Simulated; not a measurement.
# La2Pb2O2P2, a composed functional: a self-consistent calculation at fixed positions

Program: an electronic-structure code (development build), plane waves with its own PAW datasets. The cell is a known structure type with other elements put in, at an estimated volume. It was generated, and needn't be a real material.

## Input

Lengths are in Å, energies in eV and positions fractional. Keys for the starting density, mixing and convergence are left out.

```yaml
crystal:
  lattice:
    - [4.374454, 0.0, 0.0]
    - [0.0, 4.374454, 0.0]
    - [0.0, 0.0, 8.757342]
  atoms:
    - { symbol: La, position: [0.25, 0.25, 0.1531] }
    - { symbol: La, position: [0.75, 0.75, 0.8469] }
    - { symbol: Pb, position: [0.75, 0.25, 0.5] }
    - { symbol: Pb, position: [0.25, 0.75, 0.5] }
    - { symbol: O, position: [0.75, 0.25, 0.0] }
    - { symbol: O, position: [0.25, 0.75, 0.0] }
    - { symbol: P, position: [0.25, 0.25, 0.626] }
    - { symbol: P, position: [0.75, 0.75, 0.374] }
kpoints:
  mp_grid: { grid: [3, 3, 1], shift: [0, 0, 0] }
magnetization:
  spin_polarized: false
scf:
  occupations: { method: fermi_dirac }
hamiltonian:
  pseudopotentials: { kind: paw }
  xc:
    exchange: pbe
    correlation: pbe
    exx: { coeff: 0.455, omega: 0.26 }
basis:
  ecutwfc: 420
```

## Result

The hybrid ran on the mesh above. Its free energy and density were then corrected to a 4×4×2 mesh, by adding the change that a PBE run showed between the two meshes.

- Free energy: -38991.4705 eV per cell, -4873.9338 eV per atom (its zero depends on the PAW datasets)
- Valence electrons: 72
- k-points at the start of the run: 3
- Spin: not polarised

Electrons near each atom are the smooth valence density's integral over a sphere (radii in Å: La 1.40, Pb 1.40, O 0.95, P 1.39). The spheres may overlap, only waves up to 11 Å⁻¹ are summed, and the values aren't ionic charges.

| Atom | Electrons |
|---|---|
| La 1 | 7.98 |
| La 2 | 7.98 |
| Pb 3 | 12.62 |
| Pb 4 | 12.62 |
| O 5 | 5.65 |
| O 6 | 5.65 |
| P 7 | 5.01 |
| P 8 | 5.01 |

Long-wave Fourier components of the smooth valence density, as its integral over the cell times exp(-iG·r), in electrons:

| h k l | d, Å | Re | Im |
|---|---|---|---|
| 0 0 1 | 8.757 | -9.24 | 0.00 |
| 0 0 2 | 4.379 | 26.7 | 0.00 |
| 0 1 1 | 3.913 | -5.21 | 0.00 |
| 0 1 -1 | 3.913 | 5.21 | 0.00 |
| 1 0 1 | 3.913 | -5.21 | 0.00 |
| 1 0 -1 | 3.913 | 5.21 | 0.00 |
| 0 1 2 | 3.095 | -11.7 | 0.00 |
| 0 1 -2 | 3.095 | 11.7 | 0.00 |
| 1 0 2 | 3.095 | -11.7 | 0.00 |
| 1 0 -2 | 3.095 | 11.7 | 0.00 |
| 1 1 0 | 3.093 | 12.8 | 0.00 |
| 1 -1 0 | 3.093 | -12.8 | 0.00 |
| 0 0 3 | 2.919 | -10.4 | 0.00 |
| 1 1 1 | 2.917 | -7.46 | 0.00 |

This state isn't known to be the ground state.
